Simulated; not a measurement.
# Te2Cd4Bi4O6, PBE: a self-consistent calculation at fixed positions

Program: an electronic-structure code (development build), plane waves with its own PAW datasets. The cell is a known structure type with other elements put in, then strained and with its atoms displaced. It was generated, and needn't be a real material.

## Input

Lengths are in Å, energies in eV and positions fractional. Keys for the starting density, mixing and convergence are left out.

```yaml
crystal:
  lattice:
    - [6.601364, 0.00616, -0.003197]
    - [0.865707, 6.669816, -0.003303]
    - [2.998738, 2.706852, 7.154344]
  atoms:
    - { symbol: Te, position: [0.22228, 0.234182, 0.76535] }
    - { symbol: Te, position: [0.777297, 0.761438, 0.237927] }
    - { symbol: Cd, position: [0.704858, 0.555634, 0.733012] }
    - { symbol: Cd, position: [0.279168, 0.448708, 0.264284] }
    - { symbol: Cd, position: [0.273152, 0.825785, 0.539332] }
    - { symbol: Cd, position: [0.726223, 0.169111, 0.460122] }
    - { symbol: Bi, position: [0.15096, 0.07157, 0.243292] }
    - { symbol: Bi, position: [0.85142, 0.918926, 0.751821] }
    - { symbol: Bi, position: [0.687356, 0.305464, 0.08842] }
    - { symbol: Bi, position: [0.309146, 0.689387, 0.918708] }
    - { symbol: O, position: [0.512951, 0.333982, 0.706087] }
    - { symbol: O, position: [0.496212, 0.660059, 0.296266] }
    - { symbol: O, position: [0.340995, 0.16876, 0.526687] }
    - { symbol: O, position: [0.677402, 0.831098, 0.464574] }
    - { symbol: O, position: [0.090702, 0.498802, 0.646628] }
    - { symbol: O, position: [0.896878, 0.495863, 0.356594] }
kpoints:
  mp_grid: { grid: [3, 3, 3], shift: [0.5, 0.5, 0.5] }
magnetization:
  spin_polarized: false
scf:
  occupations: { method: fermi_dirac }
  lower_state_search: "off"
hamiltonian:
  pseudopotentials: { kind: paw }
  xc: pbe
basis:
  ecutwfc: 420
```

## Result

- Free energy: -99958.0360 eV per cell, -6247.3772 eV per atom (its zero depends on the PAW datasets)
- Energy extrapolated to zero smearing: -99957.9243 eV per cell
- Valence electrons: 208
- k-points at the start of the run: 14
- Spin: not polarised

Electrons near each atom are the smooth valence density's integral over a sphere (radii in Å: Te 1.40, Cd 1.40, Bi 1.40, O 0.95). The spheres may overlap, only waves up to 11 Å⁻¹ are summed, and the values aren't ionic charges.

| Atom | Electrons |
|---|---|
| Te 1 | 14.39 |
| Te 2 | 14.62 |
| Cd 3 | 18.85 |
| Cd 4 | 18.82 |
| Cd 5 | 18.76 |
| Cd 6 | 18.80 |
| Bi 7 | 12.86 |
| Bi 8 | 12.87 |
| Bi 9 | 12.87 |
| Bi 10 | 12.91 |
| O 11 | 5.65 |
| O 12 | 5.68 |
| O 13 | 5.62 |
| O 14 | 5.67 |
| O 15 | 5.63 |
| O 16 | 5.67 |

Long-wave Fourier components of the smooth valence density, as its integral over the cell times exp(-iG·r), in electrons:

| h k l | d, Å | Re | Im |
|---|---|---|---|
| 0 0 1 | 7.157 | -35.0 | -0.82 |
| 0 1 0 | 6.239 | -12.8 | 0.98 |
| 1 0 0 | 6.146 | -11.0 | 0.37 |
| 0 1 1 | 5.832 | -21.4 | -0.57 |
| 1 0 1 | 5.740 | 0.29 | -2.67 |
| 1 1 1 | 4.962 | 14.9 | 0.25 |
| 1 -1 0 | 4.395 | 15.8 | -0.14 |
| 1 1 0 | 4.362 | 11.5 | 0.72 |
| 0 1 -1 | 4.048 | -10.5 | -0.48 |
| 1 0 -1 | 4.028 | 3.42 | -0.73 |
| 1 1 2 | 3.842 | 36.1 | -0.05 |
| 1 -1 -1 | 3.750 | -1.57 | -1.18 |
| 1 -1 1 | 3.741 | 31.5 | 1.78 |
| 0 1 2 | 3.723 | 24.6 | 0.11 |

This state isn't known to be the ground state.
